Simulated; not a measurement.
# NCuGa3, PBE: a self-consistent calculation at fixed positions

Program: an electronic-structure code (development build), plane waves with its own PAW datasets. The cell is a crystal's, with a point defect. It was generated, and needn't be a real material.

## Input

Lengths are in Å, energies in eV and positions fractional. Keys for the starting density, mixing and convergence are left out.

```yaml
crystal:
  lattice:
    - [-0.007376, 3.881467, -0.010203]
    - [3.841667, -0.007376, 2.4e-05]
    - [1.917115, 1.950091, -4.851403]
  atoms:
    - { symbol: "N", position: [0.139791, 0.161264, 0.745603] }
    - { symbol: Cu, position: [0.441657, 0.482175, 0.990971], spin: 1.0 }
    - { symbol: Ga, position: [0.842203, 0.34555, 0.261131] }
    - { symbol: Ga, position: [0.39852, 0.899479, 0.242138] }
    - { symbol: Ga, position: [0.742148, 0.725986, 0.481696] }
kpoints:
  mp_grid: { grid: [5, 5, 4], shift: [0.5, 0.5, 0.5] }
magnetization:
  spin_polarized: true
scf:
  occupations: { method: fermi_dirac }
hamiltonian:
  pseudopotentials: { kind: paw }
  xc: pbe
basis:
  ecutwfc: 420
```

## Result

- Free energy: -18350.8083 eV per cell, -3670.1617 eV per atom (its zero depends on the PAW datasets)
- Energy extrapolated to zero smearing: -18350.7738 eV per cell
- Valence electrons: 63
- k-points at the start of the run: 50
- Spin: collinear
- Total spin moment of the cell: about 0.6 μB

Electrons near each atom are the smooth valence density's integral over a sphere (radii in Å: N 1.02, Cu 1.40, Ga 1.40). The spheres may overlap, only waves up to 11 Å⁻¹ are summed, and the values aren't ionic charges. The spin moments are the program's own, from other spheres that don't overlap.

| Atom | Electrons | Spin moment, μB |
|---|---|---|
| N 1 | 4.23 | 0.57 |
| Cu 2 | 18.88 | 0.01 |
| Ga 3 | 12.65 | 0.00 |
| Ga 4 | 12.66 | 0.00 |
| Ga 5 | 12.73 | 0.00 |

Long-wave Fourier components of the smooth valence density, as its integral over the cell times exp(-iG·r), in electrons:

| h k l | d, Å | Re | Im |
|---|---|---|---|
| 0 0 1 | 4.846 | 5.60 | -18.0 |
| 1 0 1 | 3.610 | -8.14 | -12.0 |
| 1 0 0 | 3.597 | -15.1 | 3.77 |
| 0 1 1 | 3.571 | -11.1 | -11.6 |
| 0 1 0 | 3.571 | -12.6 | 2.47 |
| 1 -1 0 | 2.736 | 7.83 | 2.79 |
| 1 1 1 | 2.725 | 6.54 | 8.35 |
| 1 0 2 | 2.490 | -15.2 | 3.06 |
| 1 0 -1 | 2.477 | -17.8 | -16.6 |
| 0 1 2 | 2.473 | -18.0 | 7.34 |
| 0 1 -1 | 2.473 | -12.7 | -7.58 |
| 0 0 2 | 2.423 | 2.12 | 3.50 |
| 1 -1 1 | 2.386 | 3.95 | 21.9 |
| 1 1 2 | 2.379 | 3.88 | 21.5 |

This state isn't known to be the ground state.
